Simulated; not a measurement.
# Ca2Ba2Ge2, a composed functional: a self-consistent calculation at fixed positions

Program: an electronic-structure code (development build), plane waves with its own PAW datasets. The cell is a known structure type with other elements put in, at an estimated volume. It was generated, and needn't be a real material.

## Input

Lengths are in Å, energies in eV and positions fractional. Keys for the starting density, mixing and convergence are left out.

```yaml
crystal:
  lattice:
    - [4.868945, 0.0, 0.0]
    - [0.0, 4.868945, 0.0]
    - [0.0, 0.0, 8.310785]
  atoms:
    - { symbol: Ca, position: [0.0, 0.0, 0.0] }
    - { symbol: Ca, position: [0.5, 0.5, 0.0] }
    - { symbol: Ba, position: [0.5, 0.0, 0.661] }
    - { symbol: Ba, position: [0.0, 0.5, 0.339] }
    - { symbol: Ge, position: [0.5, 0.0, 0.205] }
    - { symbol: Ge, position: [0.0, 0.5, 0.795] }
kpoints:
  mp_grid: { grid: [4, 4, 2], shift: [0.5, 0.5, 0.0] }
magnetization:
  spin_polarized: false
scf:
  occupations: { method: fermi_dirac }
  lower_state_search: "off"
hamiltonian:
  pseudopotentials: { kind: paw }
  xc:
    exchange: { pbe: { weight: 1.0, kappa: 1.158, mu: 0.1867 } }
    correlation: { pbe: { weight: 1.0, beta: 0.0595 } }
basis:
  ecutwfc: 420
```

## Result

- Free energy: -24042.3949 eV per cell, -4007.0658 eV per atom (its zero depends on the PAW datasets)
- Energy extrapolated to zero smearing: -24042.3852 eV per cell
- Valence electrons: 68
- k-points at the start of the run: 6
- Spin: not polarised

Electrons near each atom are the smooth valence density's integral over a sphere (radii in Å: Ca 1.40, Ba 1.40, Ge 1.40). The spheres may overlap, only waves up to 11 Å⁻¹ are summed, and the values aren't ionic charges.

| Atom | Electrons |
|---|---|
| Ca 1 | 8.54 |
| Ca 2 | 8.54 |
| Ba 3 | 7.37 |
| Ba 4 | 7.37 |
| Ge 5 | 12.92 |
| Ge 6 | 12.92 |

Long-wave Fourier components of the smooth valence density, as the integral over the cell of the density times exp(-iG·r), in electrons:

| h k l | d, Å | Re | Im |
|---|---|---|---|
| 0 0 1 | 8.311 | 16.6 | 0.00 |
| 0 1 1 | 4.201 | 0.00 | -12.9 |
| 0 1 -1 | 4.201 | 0.00 | 12.9 |
| 1 0 1 | 4.201 | 0.00 | 12.9 |
| 1 0 -1 | 4.201 | 0.00 | -12.9 |
| 0 0 2 | 4.155 | -10.3 | 0.00 |
| 1 1 0 | 3.443 | -17.0 | 0.00 |
| 1 -1 0 | 3.443 | -17.0 | 0.00 |
| 1 1 1 | 3.181 | 10.2 | 0.00 |
| 1 1 -1 | 3.181 | 10.2 | 0.00 |
| 1 -1 1 | 3.181 | 10.2 | 0.00 |
| 1 -1 -1 | 3.181 | 10.2 | 0.00 |
| 0 1 2 | 3.161 | 0.00 | -17.5 |
| 0 1 -2 | 3.161 | 0.00 | 17.5 |

This state isn't known to be the ground state.
